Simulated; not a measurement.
# Ta5As4, PBE: a self-consistent calculation at fixed positions

Program: an electronic-structure code (development build), plane waves with its own PAW datasets. The cell is disordered. It was generated, and needn't be a real material.

## Input

Lengths are in Å, energies in eV and positions fractional. Keys for the starting density, mixing and convergence are left out.

```yaml
crystal:
  lattice:
    - [6.273335, -1.280122, 0.284613]
    - [-0.462981, 5.590408, 0.431344]
    - [0.368485, -0.879658, 4.971791]
  atoms:
    - { symbol: Ta, position: [0.802998, 0.599779, 0.864947] }
    - { symbol: Ta, position: [0.67206, 0.057852, 0.856884] }
    - { symbol: Ta, position: [0.210965, 0.003949, 0.797849] }
    - { symbol: Ta, position: [0.451606, 0.601395, 0.555661] }
    - { symbol: Ta, position: [0.944785, 0.880206, 0.353853] }
    - { symbol: As, position: [0.168495, 0.373924, 0.151642] }
    - { symbol: As, position: [0.598762, 0.154648, 0.381823] }
    - { symbol: As, position: [0.04498, 0.321801, 0.606992] }
    - { symbol: As, position: [0.334768, 0.801839, 0.173246] }
kpoints:
  mp_grid: { grid: [3, 4, 4], shift: [0.5, 0.0, 0.5] }
magnetization:
  spin_polarized: false
scf:
  occupations: { method: fermi_dirac }
  lower_state_search: "off"
hamiltonian:
  pseudopotentials: { kind: paw }
  xc: pbe
basis:
  ecutwfc: 420
```

## Result

- Free energy: -69082.4158 eV per cell, -7675.8240 eV per atom (its zero depends on the PAW datasets)
- Energy extrapolated to zero smearing: -69082.2895 eV per cell
- Valence electrons: 125
- k-points at the start of the run: 24
- Spin: not polarised

Electrons near each atom are the smooth valence density's integral over a sphere (radii in Å: Ta 1.40, As 1.40). The spheres may overlap, only waves up to 11 Å⁻¹ are summed, and the values aren't ionic charges.

| Atom | Electrons |
|---|---|
| Ta 1 | 11.12 |
| Ta 2 | 11.29 |
| Ta 3 | 11.21 |
| Ta 4 | 11.08 |
| Ta 5 | 11.12 |
| As 6 | 14.33 |
| As 7 | 14.19 |
| As 8 | 14.60 |
| As 9 | 14.53 |

Long-wave Fourier components of the smooth valence density, as its integral over the cell times exp(-iG·r), in electrons:

| h k l | d, Å | Re | Im |
|---|---|---|---|
| 1 0 0 | 6.111 | 2.69 | -9.40 |
| 0 1 0 | 5.397 | 7.59 | -4.04 |
| 0 0 1 | 4.995 | -5.71 | -2.03 |
| 1 -1 0 | 4.710 | -9.91 | 14.3 |
| 1 0 1 | 4.132 | -10.1 | 0.95 |
| 0 1 -1 | 3.791 | -2.88 | 10.8 |
| 1 -1 1 | 3.727 | 1.04 | 1.18 |
| 1 0 -1 | 3.648 | 12.4 | -10.7 |
| 1 1 0 | 3.600 | -5.46 | -2.53 |
| 0 1 1 | 3.552 | 5.85 | 6.26 |
| 1 -1 -1 | 3.189 | -8.62 | -13.6 |
| 2 0 0 | 3.055 | -2.60 | -11.4 |
| 2 -1 0 | 3.024 | 31.4 | 0.56 |
| 1 1 1 | 2.965 | 7.23 | -11.0 |

This state isn't known to be the ground state.
